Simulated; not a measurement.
# Sc2In2Ag4Zr2S2, a composed functional: a self-consistent calculation at fixed positions

Program: an electronic-structure code (development build), plane waves with its own PAW datasets. The cell is a stack of two films. It was generated, and needn't be a real material.

## Input

Lengths are in Å, energies in eV and positions fractional. Keys for the starting density, mixing and convergence are left out.

```yaml
crystal:
  lattice:
    - [4.978626, -0.003798, -0.000472]
    - [-0.005064, 6.616382, -0.008908]
    - [-0.00072, -0.010199, 7.583527]
  atoms:
    - { symbol: Sc, position: [0.593968, 0.629787, 0.160855] }
    - { symbol: Sc, position: [0.04974, 0.156142, 0.488285] }
    - { symbol: In, position: [0.558358, 0.138656, 0.151257] }
    - { symbol: In, position: [0.070224, 0.659837, 0.495829] }
    - { symbol: Ag, position: [0.08992, 0.39741, 0.147172] }
    - { symbol: Ag, position: [0.579703, 0.894153, 0.48363] }
    - { symbol: Ag, position: [0.064269, 0.878629, 0.161841] }
    - { symbol: Ag, position: [0.577746, 0.372048, 0.457268] }
    - { symbol: Zr, position: [0.36752, 0.719033, 0.817957] }
    - { symbol: Zr, position: [0.838075, 0.412646, 0.820004] }
    - { symbol: S, position: [0.357788, 0.27035, 0.811424] }
    - { symbol: S, position: [0.87772, 0.866152, 0.805137] }
kpoints:
  mp_grid: { grid: [4, 3, 3], shift: [0.5, 0.5, 0.0] }
magnetization:
  spin_polarized: false
scf:
  occupations: { method: fermi_dirac }
  lower_state_search: "off"
hamiltonian:
  pseudopotentials: { kind: paw }
  xc: { exchange: rpw86, correlation: pbe }
basis:
  ecutwfc: 420
```

## Result

- Free energy: -56432.0344 eV per cell, -4702.6695 eV per atom (its zero depends on the PAW datasets)
- Energy extrapolated to zero smearing: -56431.9127 eV per cell
- Valence electrons: 160
- k-points at the start of the run: 18
- Spin: not polarised

Electrons near each atom are the smooth valence density's integral over a sphere (radii in Å: Sc 1.40, In 1.40, Ag 1.40, Zr 1.40, S 1.32). The spheres may overlap, only waves up to 11 Å⁻¹ are summed, and the values aren't ionic charges.

| Atom | Electrons |
|---|---|
| Sc 1 | 9.55 |
| Sc 2 | 9.45 |
| In 3 | 11.47 |
| In 4 | 11.54 |
| Ag 5 | 18.14 |
| Ag 6 | 18.11 |
| Ag 7 | 18.06 |
| Ag 8 | 18.15 |
| Zr 9 | 10.03 |
| Zr 10 | 10.03 |
| S 11 | 5.33 |
| S 12 | 5.32 |

Long-wave Fourier components of the smooth valence density, as its integral over the cell times exp(-iG·r), in electrons:

| h k l | d, Å | Re | Im |
|---|---|---|---|
| 0 0 1 | 7.583 | -11.6 | -25.7 |
| 0 1 0 | 6.616 | -7.66 | 3.12 |
| 0 1 -1 | 4.992 | -0.61 | 4.50 |
| 0 1 1 | 4.979 | -9.73 | -5.26 |
| 1 0 0 | 4.979 | -0.14 | 2.42 |
| 1 0 -1 | 4.162 | 19.2 | -5.20 |
| 1 0 1 | 4.162 | 12.8 | -17.0 |
| 1 -1 0 | 3.981 | -8.17 | -2.91 |
| 1 1 0 | 3.975 | 1.58 | 3.92 |
| 0 0 2 | 3.792 | 11.6 | -14.2 |
| 1 -1 1 | 3.527 | -4.30 | -4.65 |
| 1 1 -1 | 3.523 | -9.68 | -5.40 |
| 1 -1 -1 | 3.523 | 5.67 | 4.93 |
| 1 1 1 | 3.518 | 7.88 | -1.00 |

This state isn't known to be the ground state.
